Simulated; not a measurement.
# Sn4B4Sc11, PBE: a self-consistent calculation at fixed positions

Program: an electronic-structure code (development build), plane waves with its own PAW datasets. The cell is a crystal's, with a point defect. It was generated, and needn't be a real material.

## Input

Lengths are in Å, energies in eV and positions fractional. Keys for the starting density, mixing and convergence are left out.

```yaml
crystal:
  lattice:
    - [4.483136, 0.056631, -4.567295]
    - [0.018522, 8.982628, -0.09474]
    - [4.404979, -0.038109, 4.489138]
  atoms:
    - { symbol: Sn, position: [0.988884, 0.00516, 0.996832] }
    - { symbol: Sn, position: [0.011146, 0.499682, 0.997202] }
    - { symbol: Sn, position: [0.502291, 0.007086, 0.500395] }
    - { symbol: Sn, position: [0.502061, 0.500584, 0.490294] }
    - { symbol: B, position: [0.999672, 0.250783, 0.496415] }
    - { symbol: B, position: [0.999649, 0.752461, 0.501183] }
    - { symbol: B, position: [0.500757, 0.252556, 0.005211] }
    - { symbol: B, position: [0.498738, 0.753427, 0.002674] }
    - { symbol: Sc, position: [0.255496, 0.253203, 0.741623] }
    - { symbol: Sc, position: [0.248667, 0.755049, 0.762202] }
    - { symbol: Sc, position: [0.747336, 0.25244, 0.245844] }
    - { symbol: Sc, position: [0.997438, 9.0e-06, 0.495028] }
    - { symbol: Sc, position: [0.992483, 0.49565, 0.492069] }
    - { symbol: Sc, position: [0.499233, 0.998541, 0.008662] }
    - { symbol: Sc, position: [0.50145, 0.502294, 0.002606] }
    - { symbol: Sc, position: [0.262264, 0.254306, 0.245264] }
    - { symbol: Sc, position: [0.24964, 0.750699, 0.257584] }
    - { symbol: Sc, position: [0.758672, 0.255417, 0.753749] }
    - { symbol: Sc, position: [0.748485, 0.744313, 0.743145] }
kpoints:
  mp_grid: { grid: [3, 2, 3], shift: [0.0, 0.0, 0.0] }
magnetization:
  spin_polarized: false
scf:
  occupations: { method: fermi_dirac, width: 0.0118 }
  lower_state_search: "off"
hamiltonian:
  pseudopotentials: { kind: paw }
  xc: pbe
basis:
  ecutwfc: 420
```

## Result

- Free energy: -48221.1415 eV per cell, -2537.9548 eV per atom (its zero depends on the PAW datasets)
- Energy extrapolated to zero smearing: -48221.1377 eV per cell
- Valence electrons: 189
- k-points at the start of the run: 10
- Spin: not polarised

Electrons near each atom are the smooth valence density's integral over a sphere (radii in Å: Sn 1.40, B 1.15, Sc 1.40). The spheres may overlap, only waves up to 11 Å⁻¹ are summed, and the values aren't ionic charges.

| Atom | Electrons |
|---|---|
| Sn 1 | 12.37 |
| Sn 2 | 12.38 |
| Sn 3 | 12.37 |
| Sn 4 | 12.39 |
| B 5 | 3.10 |
| B 6 | 2.91 |
| B 7 | 3.14 |
| B 8 | 2.93 |
| Sc 9 | 9.78 |
| Sc 10 | 9.77 |
| Sc 11 | 9.84 |
| Sc 12 | 9.74 |
| Sc 13 | 9.74 |
| Sc 14 | 9.74 |
| Sc 15 | 9.75 |
| Sc 16 | 9.79 |
| Sc 17 | 9.71 |
| Sc 18 | 9.74 |
| Sc 19 | 9.68 |

Long-wave Fourier components of the smooth valence density, as its integral over the cell times exp(-iG·r), in electrons:

| h k l | d, Å | Re | Im |
|---|---|---|---|
| 0 1 0 | 8.981 | -0.94 | -11.2 |
| 1 0 0 | 6.398 | -0.76 | -8.48 |
| 0 0 1 | 6.288 | 0.14 | 7.51 |
| 1 1 0 | 5.255 | 8.97 | 0.87 |
| 0 1 -1 | 5.180 | 8.83 | -0.24 |
| 1 -1 0 | 5.168 | -8.80 | 0.28 |
| 0 1 1 | 5.123 | -8.85 | 0.56 |
| 1 0 -1 | 4.527 | 8.60 | -2.79 |
| 0 2 0 | 4.490 | 8.67 | 0.60 |
| 1 0 1 | 4.444 | -7.60 | 1.15 |
| 1 1 -1 | 4.077 | -0.40 | 8.91 |
| 1 -1 -1 | 4.009 | -0.95 | -5.37 |
| 1 1 1 | 3.989 | 2.64 | -7.05 |
| 1 -1 1 | 3.977 | -1.46 | 9.66 |

This state isn't known to be the ground state.
